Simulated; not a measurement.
# LuRh3B2, r2SCAN: a self-consistent calculation at fixed positions

Program: an electronic-structure code (development build), plane waves with its own PAW datasets. The cell is a known structure type with other elements put in, then strained and with its atoms displaced. It was generated, and needn't be a real material.

## Input

Lengths are in Å, energies in eV and positions fractional. Keys for the starting density, mixing and convergence are left out.

```yaml
crystal:
  lattice:
    - [2.589422, 4.641865, -0.014299]
    - [2.837741, -4.785702, 0.169054]
    - [-0.070285, 0.060879, -3.146849]
  atoms:
    - { symbol: Lu, position: [0.983568, 0.981259, 0.016609] }
    - { symbol: Rh, position: [0.462222, 0.518887, 0.594132] }
    - { symbol: Rh, position: [0.48949, 0.996071, 0.516564] }
    - { symbol: Rh, position: [0.92312, 0.474062, 0.579316] }
    - { symbol: B, position: [0.310639, 0.678452, 0.952262] }
    - { symbol: B, position: [0.655623, 0.32044, 0.989403] }
kpoints:
  mp_grid: { grid: [4, 4, 6], shift: [0.5, 0.0, 0.5] }
magnetization:
  spin_polarized: false
scf:
  occupations: { method: fermi_dirac }
  lower_state_search: "off"
hamiltonian:
  pseudopotentials: { kind: paw }
  xc: r2scan
basis:
  ecutwfc: 500
```

## Result

- Free energy: -34305.2091 eV per cell, -5717.5348 eV per atom (its zero depends on the PAW datasets)
- Energy extrapolated to zero smearing: -34305.1768 eV per cell
- Valence electrons: 82
- k-points at the start of the run: 48
- Spin: not polarised

Electrons near each atom are the smooth valence density's integral over a sphere (radii in Å: Lu 1.40, Rh 1.40, B 1.15). The spheres may overlap, only waves up to 11 Å⁻¹ are summed, and the values aren't ionic charges.

| Atom | Electrons |
|---|---|
| Lu 1 | 22.84 |
| Rh 2 | 16.75 |
| Rh 3 | 16.73 |
| Rh 4 | 16.95 |
| B 5 | 3.35 |
| B 6 | 3.37 |

Long-wave Fourier components of the smooth valence density, as its integral over the cell times exp(-iG·r), in electrons:

| h k l | d, Å | Re | Im |
|---|---|---|---|
| 0 1 0 | 4.803 | 5.22 | 2.21 |
| 1 -1 0 | 4.706 | 4.25 | -0.65 |
| 1 0 0 | 4.594 | 3.68 | 4.22 |
| 0 0 1 | 3.142 | -9.70 | 11.6 |
| 1 -2 0 | 2.778 | 9.39 | -5.20 |
| 1 1 0 | 2.708 | 10.0 | -1.93 |
| 0 1 -1 | 2.708 | 21.6 | 13.0 |
| 1 -1 1 | 2.659 | 24.0 | -2.43 |
| 2 -1 0 | 2.656 | 12.8 | -9.51 |
| 1 0 -1 | 2.623 | 24.6 | 4.07 |
| 1 -1 -1 | 2.570 | 24.5 | 2.07 |
| 1 0 1 | 2.565 | 23.4 | -3.68 |
| 0 1 1 | 2.557 | 20.8 | -8.41 |
| 0 2 0 | 2.401 | 38.2 | 4.59 |

This state isn't known to be the ground state.
